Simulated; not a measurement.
# ThN, PBE: a self-consistent calculation at fixed positions

Program: an electronic-structure code (development build), plane waves with its own PAW datasets. The cell matches entry 1537719 of the Crystallography Open Database, at 0.978 times its volume per atom.

## Input

Lengths are in Å, energies in eV and positions fractional. Keys for the starting density, mixing and convergence are left out.

```yaml
crystal:
  lattice:
    - [0.0, 2.552743, 2.552743]
    - [2.552743, 0.0, 2.552743]
    - [2.552743, 2.552743, 0.0]
  atoms:
    - { symbol: Th, position: [0.5, 0.5, 0.5] }
    - { symbol: "N", position: [0.0, 0.0, 0.0] }
kpoints:
  mp_grid: { grid: [6, 6, 6], shift: [0.0, 0.0, 0.0] }
magnetization:
  spin_polarized: false
scf:
  occupations: { method: methfessel_paxton, width: 0.0365 }
  lower_state_search: "off"
hamiltonian:
  pseudopotentials: { kind: paw }
  xc: pbe
basis:
  ecutwfc: 420
```

## Result

- Free energy: -13620.7776 eV per cell, -6810.3888 eV per atom (its zero depends on the PAW datasets)
- Energy extrapolated to zero smearing: -13620.7775 eV per cell
- Valence electrons: 17
- k-points at the start of the run: 16
- Spin: not polarised

Electrons near each atom are the smooth valence density's integral over a sphere (radii in Å: Th 1.40, N 1.02). The spheres may overlap, only waves up to 11 Å⁻¹ are summed, and the values aren't ionic charges.

| Atom | Electrons |
|---|---|
| Th 1 | 8.72 |
| N 2 | 4.88 |

Long-wave Fourier components of the smooth valence density, as its integral over the cell times exp(-iG·r), in electrons:

| h k l | d, Å | Re | Im |
|---|---|---|---|
| 0 0 1 | 2.948 | -0.29 | 0.00 |
| 0 1 0 | 2.948 | -0.29 | 0.00 |
| 1 0 0 | 2.948 | -0.29 | 0.00 |
| 1 1 1 | 2.948 | -0.29 | 0.00 |
| 0 1 1 | 2.553 | 5.61 | 0.00 |
| 1 0 1 | 2.553 | 5.61 | 0.00 |
| 1 1 0 | 2.553 | 5.61 | 0.00 |
| 0 1 -1 | 1.805 | 2.15 | 0.00 |
| 1 0 -1 | 1.805 | 2.15 | 0.00 |
| 1 1 2 | 1.805 | 2.15 | 0.00 |
| 1 2 1 | 1.805 | 2.15 | 0.00 |
| 1 -1 0 | 1.805 | 2.15 | 0.00 |
| 2 1 1 | 1.805 | 2.15 | 0.00 |
| 0 1 2 | 1.539 | 1.17 | 0.00 |

This state isn't known to be the ground state.
